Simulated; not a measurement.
# SiAs, a composed functional: a self-consistent calculation at fixed positions

Program: an electronic-structure code (development build), plane waves with its own PAW datasets. The cell is a known structure type with other elements put in, at an estimated volume. It was generated, and needn't be a real material.

## Input

Lengths are in Å, energies in eV and positions fractional. Keys for the starting density, mixing and convergence are left out.

```yaml
crystal:
  lattice:
    - [0.0, 2.633454, 2.633454]
    - [2.633454, 0.0, 2.633454]
    - [2.633454, 2.633454, 0.0]
  atoms:
    - { symbol: Si, position: [0.0, 0.0, 0.0] }
    - { symbol: As, position: [0.5, 0.5, 0.5] }
kpoints:
  mp_grid: { grid: [4, 4, 4], shift: [0, 0, 0] }
magnetization:
  spin_polarized: false
scf:
  occupations: { method: fermi_dirac }
hamiltonian:
  pseudopotentials: { kind: paw }
  xc:
    exchange: hjs_pbesol
    correlation: pbesol
    exx: { coeff: 0.167, omega: 0.203 }
basis:
  ecutwfc: 420
```

## Result

The hybrid ran on the mesh above. Its free energy and density were then corrected to a 6×6×6 mesh, by adding the change that a PBEsol run showed between the two meshes.

- Free energy: -5446.2859 eV per cell, -2723.1430 eV per atom (its zero depends on the PAW datasets)
- Valence electrons: 19
- k-points at the start of the run: 8
- Spin: not polarised

Electrons near each atom are the smooth valence density's integral over a sphere (radii in Å: Si 1.40, As 1.40). The spheres may overlap, only waves up to 11 Å⁻¹ are summed, and the values aren't ionic charges.

| Atom | Electrons |
|---|---|
| Si 1 | 3.16 |
| As 2 | 14.16 |

Long-wave Fourier components of the smooth valence density, as the integral over the cell of the density times exp(-iG·r), in electrons:

| h k l | d, Å | Re | Im |
|---|---|---|---|
| 0 0 1 | 3.041 | -9.09 | 0.00 |
| 0 1 0 | 3.041 | -9.09 | 0.00 |
| 1 0 0 | 3.041 | -9.09 | 0.00 |
| 1 1 1 | 3.041 | -9.09 | 0.00 |
| 0 1 1 | 2.634 | 9.75 | 0.00 |
| 1 0 1 | 2.634 | 9.75 | 0.00 |
| 1 1 0 | 2.634 | 9.75 | 0.00 |
| 0 1 -1 | 1.862 | 6.51 | 0.00 |
| 1 0 -1 | 1.862 | 6.51 | 0.00 |
| 1 1 2 | 1.862 | 6.51 | 0.00 |
| 1 2 1 | 1.862 | 6.51 | 0.00 |
| 1 -1 0 | 1.862 | 6.51 | 0.00 |
| 2 1 1 | 1.862 | 6.51 | 0.00 |
| 0 1 2 | 1.588 | -5.64 | 0.00 |

This state isn't known to be the ground state.
